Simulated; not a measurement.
# Be5Au, a composed functional: a self-consistent calculation at fixed positions

Program: an electronic-structure code (development build), plane waves with its own PAW datasets. The cell is strained, with displaced atoms. It was generated, and needn't be a real material.

## Input

Lengths are in Å, energies in eV and positions fractional. Keys for the starting density, mixing and convergence are left out.

```yaml
crystal:
  lattice:
    - [0.034463, 3.158436, 3.138934]
    - [3.117904, 0.064838, 3.108559]
    - [3.177841, 3.187998, 0.0049]
  atoms:
    - { symbol: Be, position: [0.638413, 0.61038, 0.595326] }
    - { symbol: Be, position: [0.099548, 0.604228, 0.610993] }
    - { symbol: Be, position: [0.618692, 0.590868, 0.151886] }
    - { symbol: Be, position: [0.587283, 0.136193, 0.625819] }
    - { symbol: Au, position: [0.9678, 0.052173, 0.947663] }
    - { symbol: Be, position: [0.283995, 0.253739, 0.264441] }
kpoints:
  mp_grid: { grid: [5, 5, 5], shift: [0.5, 0.5, 0.5] }
magnetization:
  spin_polarized: false
scf:
  occupations: { method: cold, width: 0.0535 }
  lower_state_search: "off"
hamiltonian:
  pseudopotentials: { kind: paw }
  xc:
    exchange: { pbe: { weight: 1.0, kappa: 1.253, mu: 0.1928 } }
    correlation: pbe
basis:
  ecutwfc: 420
```

## Result

- Free energy: -13577.2493 eV per cell, -2262.8749 eV per atom (its zero depends on the PAW datasets)
- Energy extrapolated to zero smearing: -13577.2495 eV per cell
- Valence electrons: 29
- k-points at the start of the run: 63
- Spin: not polarised

Electrons near each atom are the smooth valence density's integral over a sphere (radii in Å: Be 1.31, Au 1.40). The spheres may overlap, only waves up to 11 Å⁻¹ are summed, and the values aren't ionic charges.

| Atom | Electrons |
|---|---|
| Be 1 | 2.30 |
| Be 2 | 2.30 |
| Be 3 | 2.23 |
| Be 4 | 2.29 |
| Au 5 | 18.08 |
| Be 6 | 1.83 |

Long-wave Fourier components of the smooth valence density, as its integral over the cell times exp(-iG·r), in electrons:

| h k l | d, Å | Re | Im |
|---|---|---|---|
| 1 1 1 | 3.655 | 12.6 | 1.96 |
| 0 0 1 | 3.647 | 11.1 | 4.54 |
| 1 0 0 | 3.602 | 11.6 | 3.14 |
| 0 1 0 | 3.555 | 11.0 | -4.22 |
| 1 0 1 | 3.140 | 10.0 | 6.36 |
| 0 1 1 | 3.130 | 11.9 | 0.14 |
| 1 1 0 | 3.121 | 11.3 | -1.37 |
| 1 1 2 | 2.251 | 7.38 | 4.30 |
| 2 1 1 | 2.226 | 7.73 | 3.18 |
| 1 0 -1 | 2.219 | 8.37 | -1.15 |
| 0 1 -1 | 2.201 | 6.64 | -5.02 |
| 1 2 1 | 2.201 | 8.15 | -0.98 |
| 1 -1 0 | 2.184 | 7.09 | 3.93 |
| 2 1 2 | 1.912 | 4.70 | 4.37 |

This state isn't known to be the ground state.
